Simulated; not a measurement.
# Nd2Mg4, PBE: a self-consistent calculation at fixed positions

Program: an electronic-structure code (development build), plane waves with its own PAW datasets. The cell is strained, with displaced atoms. It was generated, and needn't be a real material.

## Input

Lengths are in Å, energies in eV and positions fractional. Keys for the starting density, mixing and convergence are left out.

```yaml
crystal:
  lattice:
    - [0.054173, 4.394306, 4.456896]
    - [4.485948, -0.001382, 4.512451]
    - [4.488387, 4.4523, -0.003821]
  atoms:
    - { symbol: Nd, position: [0.068957, 0.905339, 0.008929], spin: 3.0 }
    - { symbol: Nd, position: [0.200529, 0.307703, 0.2171], spin: 3.0 }
    - { symbol: Mg, position: [0.648512, 0.662507, 0.597769], spin: 0.0 }
    - { symbol: Mg, position: [0.097433, 0.531818, 0.640059], spin: 0.0 }
    - { symbol: Mg, position: [0.693578, 0.548003, 0.105985], spin: 0.0 }
    - { symbol: Mg, position: [0.573972, 0.10826, 0.696039], spin: 0.0 }
kpoints:
  mp_grid: { grid: [4, 4, 4], shift: [0.5, 0.5, 0.0] }
magnetization:
  spin_polarized: true
scf:
  occupations: { method: fermi_dirac }
hamiltonian:
  pseudopotentials: { kind: paw }
  xc: pbe
basis:
  ecutwfc: 420
```

## Result

- Free energy: -22356.3700 eV per cell, -3726.0617 eV per atom (its zero depends on the PAW datasets)
- Energy extrapolated to zero smearing: -22356.1656 eV per cell
- Valence electrons: 68
- k-points at the start of the run: 32
- Spin: collinear
- Total spin moment of the cell: about 8.1 μB

Electrons near each atom are the smooth valence density's integral over a sphere (radii in Å: Nd 1.40, Mg 1.40). The spheres may overlap, only waves up to 11 Å⁻¹ are summed, and the values aren't ionic charges. The spin moments are the program's own, from other spheres that don't overlap.

| Atom | Electrons | Spin moment, μB |
|---|---|---|
| Nd 1 | 11.57 | 3.56 |
| Nd 2 | 11.59 | 3.54 |
| Mg 3 | 8.94 | 0.01 |
| Mg 4 | 8.99 | 0.00 |
| Mg 5 | 8.93 | 0.02 |
| Mg 6 | 8.87 | 0.01 |

Long-wave Fourier components of the smooth valence density, as its integral over the cell times exp(-iG·r), in electrons:

| h k l | d, Å | Re | Im |
|---|---|---|---|
| 0 0 1 | 5.171 | 3.98 | 3.63 |
| 0 1 0 | 5.166 | -9.68 | 2.35 |
| 1 1 1 | 5.165 | 3.82 | -5.54 |
| 1 0 0 | 5.082 | 3.88 | -0.35 |
| 1 1 0 | 4.486 | -12.0 | -0.35 |
| 0 1 1 | 4.460 | 0.23 | 5.48 |
| 1 0 1 | 4.423 | 1.20 | -9.61 |
| 1 2 1 | 3.181 | 6.44 | 16.9 |
| 0 1 -1 | 3.171 | 10.8 | -4.29 |
| 1 1 2 | 3.161 | 11.9 | 1.66 |
| 1 0 -1 | 3.144 | 12.3 | 2.80 |
| 2 1 1 | 3.129 | 15.0 | -1.65 |
| 1 -1 0 | 3.120 | 6.79 | -5.34 |
| 1 2 0 | 2.716 | 20.1 | 17.7 |

This state isn't known to be the ground state. An open f shell has many self-consistent states, and a run often ends in a higher one.
